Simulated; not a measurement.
# Ta2F6, r2SCAN: a self-consistent calculation at fixed positions

Program: an electronic-structure code (development build), plane waves with its own PAW datasets. The cell is strained, with displaced atoms. It was generated, and needn't be a real material.

## Input

Lengths are in Å, energies in eV and positions fractional. Keys for the starting density, mixing and convergence are left out.

```yaml
crystal:
  lattice:
    - [7.970367, -0.129403, -0.069668]
    - [-0.064702, 3.994862, 0.005517]
    - [-0.034834, 0.005517, 4.070302]
  atoms:
    - { symbol: Ta, position: [0.997265, 0.004976, 0.005224] }
    - { symbol: Ta, position: [0.496302, 0.959619, 0.015991] }
    - { symbol: F, position: [0.255331, 0.055801, 0.99171] }
    - { symbol: F, position: [0.762444, 0.961731, 0.017172] }
    - { symbol: F, position: [0.986734, 0.453589, 0.052774] }
    - { symbol: F, position: [0.502001, 0.416215, 0.045321] }
    - { symbol: F, position: [0.990661, 0.997039, 0.49661] }
    - { symbol: F, position: [0.47796, 0.992049, 0.476231] }
kpoints:
  mp_grid: { grid: [3, 5, 5], shift: [0.0, 0.0, 0.0] }
magnetization:
  spin_polarized: false
scf:
  occupations: { method: fermi_dirac, width: 0.0507 }
  lower_state_search: "off"
hamiltonian:
  pseudopotentials: { kind: paw }
  xc: r2scan
basis:
  ecutwfc: 500
```

## Result

- Free energy: -24748.5434 eV per cell, -3093.5679 eV per atom (its zero depends on the PAW datasets)
- Energy extrapolated to zero smearing: -24748.5175 eV per cell
- Valence electrons: 68
- k-points at the start of the run: 38
- Spin: not polarised

Electrons near each atom are the smooth valence density's integral over a sphere (radii in Å: Ta 1.40, F 0.96). The spheres may overlap, only waves up to 11 Å⁻¹ are summed, and the values aren't ionic charges.

| Atom | Electrons |
|---|---|
| Ta 1 | 12.04 |
| Ta 2 | 11.92 |
| F 3 | 6.82 |
| F 4 | 6.84 |
| F 5 | 6.87 |
| F 6 | 6.87 |
| F 7 | 6.81 |
| F 8 | 6.82 |

Long-wave Fourier components of the smooth valence density, as its integral over the cell times exp(-iG·r), in electrons:

| h k l | d, Å | Re | Im |
|---|---|---|---|
| 1 0 0 | 7.966 | 0.32 | -0.02 |
| 0 0 1 | 4.070 | 28.8 | -6.28 |
| 0 1 0 | 3.993 | 29.4 | -3.21 |
| 2 0 0 | 3.983 | 28.8 | 5.33 |
| 1 0 -1 | 3.650 | -0.96 | -0.05 |
| 1 -1 0 | 3.617 | 3.17 | 0.07 |
| 1 0 1 | 3.599 | 1.01 | 1.87 |
| 1 1 0 | 3.524 | -3.03 | -1.74 |
| 2 0 -1 | 2.872 | 1.04 | 5.00 |
| 2 -1 0 | 2.867 | 3.02 | 4.89 |
| 0 1 1 | 2.854 | 1.71 | -2.67 |
| 0 1 -1 | 2.847 | 3.27 | -4.54 |
| 2 0 1 | 2.822 | 2.00 | -4.27 |
| 2 1 0 | 2.776 | 2.57 | 0.99 |

This state isn't known to be the ground state.
